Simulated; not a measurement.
# InAg2, a composed functional +U: a self-consistent calculation at fixed positions

Program: an electronic-structure code (development build), plane waves with its own PAW datasets. The cell is a crystal's, with a point defect. It was generated, and needn't be a real material.

## Input

Lengths are in Å, energies in eV and positions fractional. Keys for the starting density, mixing and convergence are left out.

```yaml
crystal:
  lattice:
    - [0.008912, 3.423217, 3.420526]
    - [3.44124, -0.001543, 3.430981]
    - [3.426648, 3.41908, 0.013049]
  atoms:
    - { symbol: In, position: [0.913745, 0.008941, 0.085961] }
    - { symbol: Ag, position: [0.229931, 0.282518, 0.224108] }
    - { symbol: Ag, position: [0.780439, 0.742579, 0.705036] }
kpoints:
  mp_grid: { grid: [5, 5, 5], shift: [0.0, 0.0, 0.5] }
magnetization:
  spin_polarized: false
scf:
  occupations: { method: fermi_dirac, width: 0.1331 }
  lower_state_search: "off"
hamiltonian:
  pseudopotentials: { kind: paw }
  xc:
    exchange: { pbe: { weight: 1.0, kappa: 1.277, mu: 0.2751 } }
    correlation: pbe
  hubbard:
    projectors: all-electron-ortho-atomic
    sites: [{ species: Ag, l: d, u_eff: 1.74 }]
basis:
  ecutwfc: 420
```

## Result

- Free energy: -20934.4985 eV per cell, -6978.1662 eV per atom (its zero depends on the PAW datasets)
- Energy extrapolated to zero smearing: -20934.4577 eV per cell
- Valence electrons: 51
- k-points at the start of the run: 63
- Spin: not polarised

Electrons near each atom are the smooth valence density's integral over a sphere (radii in Å: In 1.40, Ag 1.40). The spheres may overlap, only waves up to 11 Å⁻¹ are summed, and the values aren't ionic charges.

| Atom | Electrons |
|---|---|
| In 1 | 11.49 |
| Ag 2 | 17.97 |
| Ag 3 | 18.03 |

Eigenvalues of the Hubbard occupation matrices (for one spin):

- Ag 2 4d: 0.98 0.98 0.99 0.99 0.99
- Ag 3 4d: 0.98 0.98 0.99 0.99 0.99

Long-wave Fourier components of the smooth valence density, as the integral over the cell of the density times exp(-iG·r), in electrons:

| h k l | d, Å | Re | Im |
|---|---|---|---|
| 0 1 0 | 3.963 | 5.46 | -0.23 |
| 1 1 1 | 3.961 | 9.96 | -0.41 |
| 1 0 0 | 3.947 | 12.5 | 4.58 |
| 0 0 1 | 3.941 | 6.07 | -5.12 |
| 0 1 1 | 3.429 | -19.9 | -8.65 |
| 1 0 1 | 3.422 | -18.5 | -5.18 |
| 1 1 0 | 3.419 | -19.9 | 7.01 |
| 1 2 1 | 2.430 | 26.9 | 0.00 |
| 1 -1 0 | 2.424 | 25.2 | 4.36 |
| 1 1 2 | 2.420 | 24.8 | 3.48 |
| 2 1 1 | 2.420 | 26.1 | 4.48 |
| 0 1 -1 | 2.418 | 25.3 | -3.43 |
| 1 0 -1 | 2.413 | 22.6 | 0.16 |
| 0 2 1 | 2.072 | 9.31 | -2.72 |

This state isn't known to be the ground state.
